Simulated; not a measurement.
# O4Cl4Ti4, PBE: a self-consistent calculation at fixed positions

Program: an electronic-structure code (development build), plane waves with its own PAW datasets. The cell is a slab in vacuum. It was generated, and needn't be a real material.

## Input

Lengths are in Å, energies in eV and positions fractional. Keys for the starting density, mixing and convergence are left out.

```yaml
crystal:
  lattice:
    - [3.455394, 0.0, 0.0]
    - [-0.046357, 9.116087, 0.0]
    - [0.0, 0.0, 19.91846]
  atoms:
    - { symbol: O, position: [0.789536, 0.932749, 0.033414] }
    - { symbol: O, position: [0.74019, 0.73472, 0.210093] }
    - { symbol: O, position: [0.253929, 0.910105, 0.131139] }
    - { symbol: O, position: [0.297512, 0.707291, 0.316581] }
    - { symbol: Cl, position: [0.29682, 0.591388, 0.069897] }
    - { symbol: Cl, position: [0.313483, 0.416294, 0.255779] }
    - { symbol: Cl, position: [0.775222, 0.241406, 0.096739] }
    - { symbol: Cl, position: [0.773897, 0.048322, 0.271998] }
    - { symbol: Ti, position: [0.719137, 0.786365, 0.12115] }
    - { symbol: Ti, position: [0.753641, 0.578463, 0.283055] }
    - { symbol: Ti, position: [0.215052, 0.060127, 0.07742] }
    - { symbol: Ti, position: [0.29492, 0.887491, 0.242882] }
kpoints:
  mp_grid: { grid: [5, 2, 1], shift: [0.0, 0.5, 0.0] }
magnetization:
  spin_polarized: false
scf:
  occupations: { method: fermi_dirac }
  lower_state_search: "off"
hamiltonian:
  pseudopotentials: { kind: paw }
  xc: pbe
basis:
  ecutwfc: 420
```

## Result

- Free energy: -16598.9826 eV per cell, -1383.2486 eV per atom (its zero depends on the PAW datasets)
- Energy extrapolated to zero smearing: -16598.7487 eV per cell
- Valence electrons: 100
- k-points at the start of the run: 5
- Spin: not polarised

Electrons near each atom are the smooth valence density's integral over a sphere (radii in Å: O 0.95, Cl 1.28, Ti 1.40). The spheres may overlap, only waves up to 11 Å⁻¹ are summed, and the values aren't ionic charges.

| Atom | Electrons |
|---|---|
| O 1 | 5.52 |
| O 2 | 5.74 |
| O 3 | 5.83 |
| O 4 | 5.55 |
| Cl 5 | 6.16 |
| Cl 6 | 6.33 |
| Cl 7 | 6.27 |
| Cl 8 | 6.31 |
| Ti 9 | 11.35 |
| Ti 10 | 11.05 |
| Ti 11 | 11.49 |
| Ti 12 | 10.95 |

Long-wave Fourier components of the smooth valence density, as its integral over the cell times exp(-iG·r), in electrons:

| h k l | d, Å | Re | Im |
|---|---|---|---|
| 0 0 1 | 19.919 | 36.8 | -74.4 |
| 0 0 2 | 9.959 | -25.1 | -32.6 |
| 0 1 0 | 9.116 | 15.1 | 28.2 |
| 0 1 1 | 8.289 | 40.7 | -1.19 |
| 0 1 -1 | 8.289 | -7.10 | 11.9 |
| 0 1 2 | 6.724 | 14.2 | -32.5 |
| 0 1 -2 | 6.724 | 2.77 | 2.81 |
| 0 0 3 | 6.639 | 3.86 | -0.54 |
| 0 1 3 | 5.367 | -13.8 | -15.3 |
| 0 1 -3 | 5.367 | 0.44 | 10.1 |
| 0 0 4 | 4.980 | 8.43 | -31.8 |
| 0 2 0 | 4.558 | 4.71 | 0.53 |
| 0 2 1 | 4.443 | 3.27 | 1.42 |
| 0 2 -1 | 4.443 | 0.27 | 4.60 |

This state isn't known to be the ground state.
